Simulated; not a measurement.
# Ba2CuWO6, a composed functional: a self-consistent calculation at fixed positions

Program: an electronic-structure code (development build), plane waves with its own PAW datasets. The cell is strained, with displaced atoms. It was generated, and needn't be a real material.

## Input

Lengths are in Å, energies in eV and positions fractional. Keys for the starting density, mixing and convergence are left out.

```yaml
crystal:
  lattice:
    - [0.073155, 5.535052, 0.026903]
    - [5.471564, 0.073155, -0.056352]
    - [2.816092, 2.783225, -4.358993]
  atoms:
    - { symbol: Ba, position: [0.762123, 0.24714, 0.479276] }
    - { symbol: Ba, position: [0.264229, 0.757131, 0.49726] }
    - { symbol: Cu, position: [0.999561, 0.040231, 0.971996] }
    - { symbol: W, position: [0.486535, 0.496878, 0.028096] }
    - { symbol: O, position: [0.245662, 0.282811, 0.987911] }
    - { symbol: O, position: [0.264562, 0.745755, 0.990396] }
    - { symbol: O, position: [0.748177, 0.71248, 0.026313] }
    - { symbol: O, position: [0.727626, 0.246372, 0.997078] }
    - { symbol: O, position: [0.277346, 0.269978, 0.441961] }
    - { symbol: O, position: [0.712782, 0.730995, 0.555885] }
kpoints:
  mp_grid: { grid: [4, 4, 4], shift: [0.0, 0.5, 0.0] }
magnetization:
  spin_polarized: false
scf:
  occupations: { method: fermi_dirac }
  lower_state_search: "off"
hamiltonian:
  pseudopotentials: { kind: paw }
  xc:
    exchange: { pbe: { weight: 1.0, kappa: 0.627, mu: 0.1571 } }
    correlation: lyp
basis:
  ecutwfc: 420
```

## Result

- Free energy: -32015.1662 eV per cell, -3201.5166 eV per atom (its zero depends on the PAW datasets)
- Energy extrapolated to zero smearing: -32015.1140 eV per cell
- Valence electrons: 89
- k-points at the start of the run: 32
- Spin: not polarised

Electrons near each atom are the smooth valence density's integral over a sphere (radii in Å: Ba 1.40, Cu 1.40, W 1.40, O 0.95). The spheres may overlap, only waves up to 11 Å⁻¹ are summed, and the values aren't ionic charges.

| Atom | Electrons |
|---|---|
| Ba 1 | 7.44 |
| Ba 2 | 7.43 |
| Cu 3 | 18.86 |
| W 4 | 13.92 |
| O 5 | 5.73 |
| O 6 | 5.78 |
| O 7 | 5.74 |
| O 8 | 5.78 |
| O 9 | 5.83 |
| O 10 | 5.68 |

Long-wave Fourier components of the smooth valence density, as its integral over the cell times exp(-iG·r), in electrons:

| h k l | d, Å | Re | Im |
|---|---|---|---|
| 1 0 0 | 4.688 | 3.12 | -0.81 |
| 0 1 1 | 4.672 | 1.67 | 0.10 |
| 1 0 1 | 4.646 | 5.78 | 3.59 |
| 0 1 0 | 4.586 | 2.72 | -4.32 |
| 0 0 1 | 4.343 | 25.4 | 0.20 |
| 1 1 1 | 3.943 | 25.0 | -0.24 |
| 1 -1 0 | 3.839 | 24.3 | 5.68 |
| 1 1 2 | 2.931 | 19.1 | 1.34 |
| 1 1 0 | 2.908 | 18.8 | -3.54 |
| 1 -1 -1 | 2.908 | 19.3 | 2.44 |
| 1 -1 1 | 2.846 | 16.8 | 4.18 |
| 2 0 1 | 2.767 | 17.8 | 1.84 |
| 0 2 1 | 2.735 | 17.2 | -5.76 |
| 0 1 2 | 2.581 | 12.8 | 3.42 |

This state isn't known to be the ground state.
